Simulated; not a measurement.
# Pt2K2Se2, PBEsol: a self-consistent calculation at fixed positions

Program: an electronic-structure code (development build), plane waves with its own PAW datasets. The cell is a known structure type with other elements put in, at an estimated volume. It was generated, and needn't be a real material.

## Input

Lengths are in Å, energies in eV and positions fractional. Keys for the starting density, mixing and convergence are left out.

```yaml
crystal:
  lattice:
    - [2.222268, 3.849077, 0.0]
    - [-2.222268, 3.849077, 0.0]
    - [0.0, 0.0, 9.321472]
  atoms:
    - { symbol: Pt, position: [0.3333, 0.3334, 0.25] }
    - { symbol: Pt, position: [0.6666, 0.6667, 0.75] }
    - { symbol: K, position: [0.0, 0.0, 0.0] }
    - { symbol: K, position: [0.0, 0.0, 0.5] }
    - { symbol: Se, position: [0.3333, 0.3334, 0.75] }
    - { symbol: Se, position: [0.6666, 0.6667, 0.25] }
kpoints:
  mp_grid: { grid: [5, 5, 2], shift: [0.0, 0.0, 0.5] }
magnetization:
  spin_polarized: false
scf:
  occupations: { method: gaussian, width: 0.1469 }
  lower_state_search: "off"
hamiltonian:
  pseudopotentials: { kind: paw }
  xc: pbesol
basis:
  ecutwfc: 420
```

## Result

- Free energy: -38650.7782 eV per cell, -6441.7964 eV per atom (its zero depends on the PAW datasets)
- Energy extrapolated to zero smearing: -38650.7584 eV per cell
- Valence electrons: 86
- k-points at the start of the run: 9
- Spin: not polarised

Electrons near each atom are the smooth valence density's integral over a sphere (radii in Å: Pt 1.40, K 1.40, Se 1.40). The spheres may overlap, only waves up to 11 Å⁻¹ are summed, and the values aren't ionic charges.

| Atom | Electrons |
|---|---|
| Pt 1 | 16.86 |
| Pt 2 | 16.86 |
| K 3 | 7.83 |
| K 4 | 7.83 |
| Se 5 | 15.02 |
| Se 6 | 15.02 |

Long-wave Fourier components of the smooth valence density, as its integral over the cell times exp(-iG·r), in electrons:

| h k l | d, Å | Re | Im |
|---|---|---|---|
| 0 0 2 | 4.661 | -42.1 | 0.00 |
| 0 1 0 | 3.849 | -13.4 | 0.01 |
| 1 0 0 | 3.849 | -13.4 | -0.01 |
| 1 1 0 | 3.849 | -13.4 | 0.00 |
| 0 1 1 | 3.558 | -0.91 | 0.00 |
| 0 1 -1 | 3.558 | 0.91 | 0.00 |
| 1 0 1 | 3.558 | -0.91 | 0.00 |
| 1 0 -1 | 3.558 | 0.91 | 0.00 |
| 1 1 1 | 3.558 | 0.91 | 0.00 |
| 1 1 -1 | 3.558 | -0.91 | 0.00 |
| 0 1 2 | 2.968 | 31.4 | -0.01 |
| 0 1 -2 | 2.968 | 31.4 | -0.01 |
| 1 0 2 | 2.968 | 31.4 | 0.01 |
| 1 0 -2 | 2.968 | 31.4 | 0.01 |

This state isn't known to be the ground state.
